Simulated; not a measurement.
# Ge2Ru2Tb, PBE +U: a self-consistent calculation at fixed positions

Program: an electronic-structure code (development build), plane waves with its own PAW datasets. The cell matches entry 1539357 of the Crystallography Open Database, at 1.032 times its volume per atom.

## Input

Lengths are in Å, energies in eV and positions fractional. Keys for the starting density, mixing and convergence are left out.

```yaml
crystal:
  lattice:
    - [-2.13364205, 2.13364205, 4.97630821]
    - [2.13364205, -2.13364205, 4.97630821]
    - [2.13364205, 2.13364205, -4.97630821]
  atoms:
    - { symbol: Ge, position: [0.38, 0.38, 0.0] }
    - { symbol: Ge, position: [0.62, 0.62, 0.0] }
    - { symbol: Ru, position: [0.75, 0.25, 0.5] }
    - { symbol: Ru, position: [0.25, 0.75, 0.5] }
    - { symbol: Tb, position: [0.0, 0.0, 0.0] }
kpoints:
  mp_grid: { grid: [5, 5, 6], shift: [0.5, 0.5, 0.0] }
magnetization:
  spin_polarized: true
scf:
  occupations: { method: cold, width: 0.1059 }
hamiltonian:
  pseudopotentials: { kind: paw }
  xc: pbe
  hubbard:
    projectors: all-electron-ortho-atomic
    sites: [{ species: Tb, l: f, u_eff: 6.58 }]
basis:
  ecutwfc: 420
```

## Result

- Free energy: -30293.6176 eV per cell, -6058.7235 eV per atom (its zero depends on the PAW datasets)
- Energy extrapolated to zero smearing: -30293.6190 eV per cell
- Valence electrons: 79
- k-points at the start of the run: 76 (the crystal's symmetry wasn't imposed)
- Spin: collinear
- Total spin moment of the cell: about 6.1 μB

Electrons near each atom are the smooth valence density's integral over a sphere (radii in Å: Ge 1.40, Ru 1.40, Tb 1.40). The spheres may overlap, only waves up to 11 Å⁻¹ are summed, and the values aren't ionic charges. The spin moments are the program's own, from other spheres that don't overlap.

| Atom | Electrons | Spin moment, μB |
|---|---|---|
| Ge 1 | 13.40 | -0.01 |
| Ge 2 | 13.40 | -0.01 |
| Ru 3 | 15.27 | -0.04 |
| Ru 4 | 15.27 | -0.04 |
| Tb 5 | 16.60 | 6.10 |

Eigenvalues of the Hubbard occupation matrices (spin up; spin down):

- Tb 5 4f: 1.00 1.00 1.00 1.00 1.00 1.00 1.00; 0.00 0.00 0.00 0.00 0.00 0.01 1.00

Long-wave Fourier components of the smooth valence density, as its integral over the cell times exp(-iG·r), in electrons:

| h k l | d, Å | Re | Im |
|---|---|---|---|
| 1 1 -1 | 4.976 | -9.70 | 0.00 |
| 0 1 0 | 3.922 | -2.42 | 0.00 |
| 0 1 -1 | 3.922 | -2.42 | 0.00 |
| 1 0 0 | 3.922 | -2.42 | 0.00 |
| 1 0 -1 | 3.922 | -2.42 | 0.00 |
| 0 0 1 | 3.017 | 11.5 | 0.00 |
| 1 -1 0 | 3.017 | 11.5 | 0.00 |
| 1 2 -2 | 2.619 | 21.5 | 0.00 |
| 1 2 -1 | 2.619 | 21.5 | 0.00 |
| 2 1 -2 | 2.619 | 21.5 | 0.00 |
| 2 1 -1 | 2.619 | 21.5 | 0.00 |
| 0 2 -1 | 2.580 | 27.7 | 0.00 |
| 1 1 0 | 2.580 | 27.6 | 0.00 |
| 1 1 -2 | 2.580 | 27.6 | 0.00 |

This state isn't known to be the ground state. An open f shell has many self-consistent states, and a run often ends in a higher one.
